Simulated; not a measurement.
# O2Si4N4, PBE: a self-consistent calculation at fixed positions

Program: an electronic-structure code (development build), plane waves with its own PAW datasets. The cell is strained, with displaced atoms. It was generated, and needn't be a real material.

## Input

Lengths are in Å, energies in eV and positions fractional. Keys for the starting density, mixing and convergence are left out.

```yaml
crystal:
  lattice:
    - [4.337538, 2.73027, -0.013737]
    - [4.406729, -2.842046, 0.034256]
    - [-0.011216, 0.042378, -4.947333]
  atoms:
    - { symbol: O, position: [0.214097, 0.780648, 0.768846] }
    - { symbol: O, position: [0.782811, 0.208391, 0.272987] }
    - { symbol: Si, position: [0.316504, 0.022961, 0.722731] }
    - { symbol: Si, position: [0.669904, 0.96146, 0.221811] }
    - { symbol: Si, position: [0.992832, 0.667053, 0.723462] }
    - { symbol: Si, position: [0.027296, 0.323295, 0.213785] }
    - { symbol: "N", position: [0.348367, 0.091973, 0.369695] }
    - { symbol: "N", position: [0.645322, 0.90759, 0.872757] }
    - { symbol: "N", position: [0.898455, 0.661442, 0.384361] }
    - { symbol: "N", position: [0.086547, 0.342032, 0.87383] }
kpoints:
  mp_grid: { grid: [4, 4, 4], shift: [0.0, 0.0, 0.5] }
magnetization:
  spin_polarized: false
scf:
  occupations: { method: fermi_dirac }
  lower_state_search: "off"
hamiltonian:
  pseudopotentials: { kind: paw }
  xc: pbe
basis:
  ecutwfc: 420
```

## Result

- Free energy: -5224.4220 eV per cell, -522.4422 eV per atom (its zero depends on the PAW datasets)
- Energy extrapolated to zero smearing: -5224.4220 eV per cell
- Valence electrons: 48
- k-points at the start of the run: 32
- Spin: not polarised

Electrons near each atom are the smooth valence density's integral over a sphere (radii in Å: O 0.95, Si 1.40, N 1.02). The spheres may overlap, only waves up to 11 Å⁻¹ are summed, and the values aren't ionic charges.

| Atom | Electrons |
|---|---|
| O 1 | 6.09 |
| O 2 | 5.96 |
| Si 3 | 6.08 |
| Si 4 | 6.17 |
| Si 5 | 6.34 |
| Si 6 | 5.81 |
| N 7 | 5.33 |
| N 8 | 5.28 |
| N 9 | 5.29 |
| N 10 | 5.34 |

Long-wave Fourier components of the smooth valence density, as its integral over the cell times exp(-iG·r), in electrons:

| h k l | d, Å | Re | Im |
|---|---|---|---|
| 0 0 1 | 4.947 | -0.15 | 0.16 |
| 0 1 0 | 4.752 | 7.27 | 0.26 |
| 1 0 0 | 4.645 | 6.57 | 0.01 |
| 1 1 0 | 4.371 | -9.93 | -0.12 |
| 0 1 -1 | 3.456 | 9.72 | -0.39 |
| 1 0 1 | 3.407 | 9.62 | 0.73 |
| 0 1 1 | 3.398 | -9.59 | -1.55 |
| 1 0 -1 | 3.366 | -9.73 | -0.18 |
| 1 1 -1 | 3.283 | -0.30 | -0.60 |
| 1 1 1 | 3.269 | 0.16 | -0.32 |
| 1 -1 0 | 2.785 | -9.01 | 0.21 |
| 1 2 0 | 2.609 | -4.61 | -0.04 |
| 2 1 0 | 2.556 | -3.74 | -0.31 |
| 0 0 2 | 2.473 | -9.43 | 13.4 |

This state isn't known to be the ground state.
